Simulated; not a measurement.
# O4IPrBi2, PBE: a self-consistent calculation at fixed positions

Program: an electronic-structure code (development build), plane waves with its own PAW datasets. The cell is strained, with displaced atoms. It was generated, and needn't be a real material.

## Input

Lengths are in Å, energies in eV and positions fractional. Keys for the starting density, mixing and convergence are left out.

```yaml
crystal:
  lattice:
    - [4.053053, -0.004581, -0.044391]
    - [-0.004581, 3.967647, -0.039532]
    - [-0.107583, -0.095807, 9.537169]
  atoms:
    - { symbol: O, position: [0.49677, 0.028133, 0.835557] }
    - { symbol: O, position: [0.041365, 0.480209, 0.848323] }
    - { symbol: O, position: [0.490335, 0.964527, 0.142681] }
    - { symbol: O, position: [0.947476, 0.513898, 0.161547] }
    - { symbol: I, position: [0.054913, 0.037736, 0.506679] }
    - { symbol: Pr, position: [0.00539, 0.037923, 0.981242] }
    - { symbol: Bi, position: [0.481565, 0.533546, 0.722025] }
    - { symbol: Bi, position: [0.510885, 0.538004, 0.233862] }
kpoints:
  mp_grid: { grid: [5, 5, 2], shift: [0.5, 0.0, 0.0] }
magnetization:
  spin_polarized: false
scf:
  occupations: { method: fermi_dirac }
  lower_state_search: "off"
hamiltonian:
  pseudopotentials: { kind: paw }
  xc: pbe
basis:
  ecutwfc: 420
```

## Result

- Free energy: -41512.8886 eV per cell, -5189.1111 eV per atom (its zero depends on the PAW datasets)
- Energy extrapolated to zero smearing: -41512.6413 eV per cell
- Valence electrons: 84
- k-points at the start of the run: 26
- Spin: not polarised

Electrons near each atom are the smooth valence density's integral over a sphere (radii in Å: O 0.95, I 1.40, Pr 1.40, Bi 1.40). The spheres may overlap, only waves up to 11 Å⁻¹ are summed, and the values aren't ionic charges.

| Atom | Electrons |
|---|---|
| O 1 | 5.67 |
| O 2 | 5.69 |
| O 3 | 5.77 |
| O 4 | 5.77 |
| I 5 | 15.12 |
| Pr 6 | 10.45 |
| Bi 7 | 12.69 |
| Bi 8 | 13.24 |

Long-wave Fourier components of the smooth valence density, as the integral over the cell of the density times exp(-iG·r), in electrons:

| h k l | d, Å | Re | Im |
|---|---|---|---|
| 0 0 1 | 9.534 | 7.73 | 2.13 |
| 0 0 2 | 4.767 | -7.14 | -5.37 |
| 1 0 0 | 4.052 | -0.81 | -5.09 |
| 0 1 0 | 3.967 | 0.07 | -0.32 |
| 1 0 -1 | 3.760 | -7.73 | 2.93 |
| 1 0 1 | 3.700 | 0.56 | 4.91 |
| 0 1 -1 | 3.689 | -6.76 | -0.93 |
| 0 1 1 | 3.637 | -0.62 | 3.11 |
| 0 0 3 | 3.178 | -21.1 | 3.31 |
| 1 0 -2 | 3.122 | 29.1 | -9.19 |
| 0 1 -2 | 3.080 | 27.3 | -11.1 |
| 1 0 2 | 3.054 | 32.2 | 2.06 |
| 0 1 2 | 3.020 | 34.1 | -2.80 |
| 1 -1 0 | 2.838 | 12.3 | 3.35 |

This state isn't known to be the ground state. Spin polarisation was switched off, and a magnetic state may lie much lower.
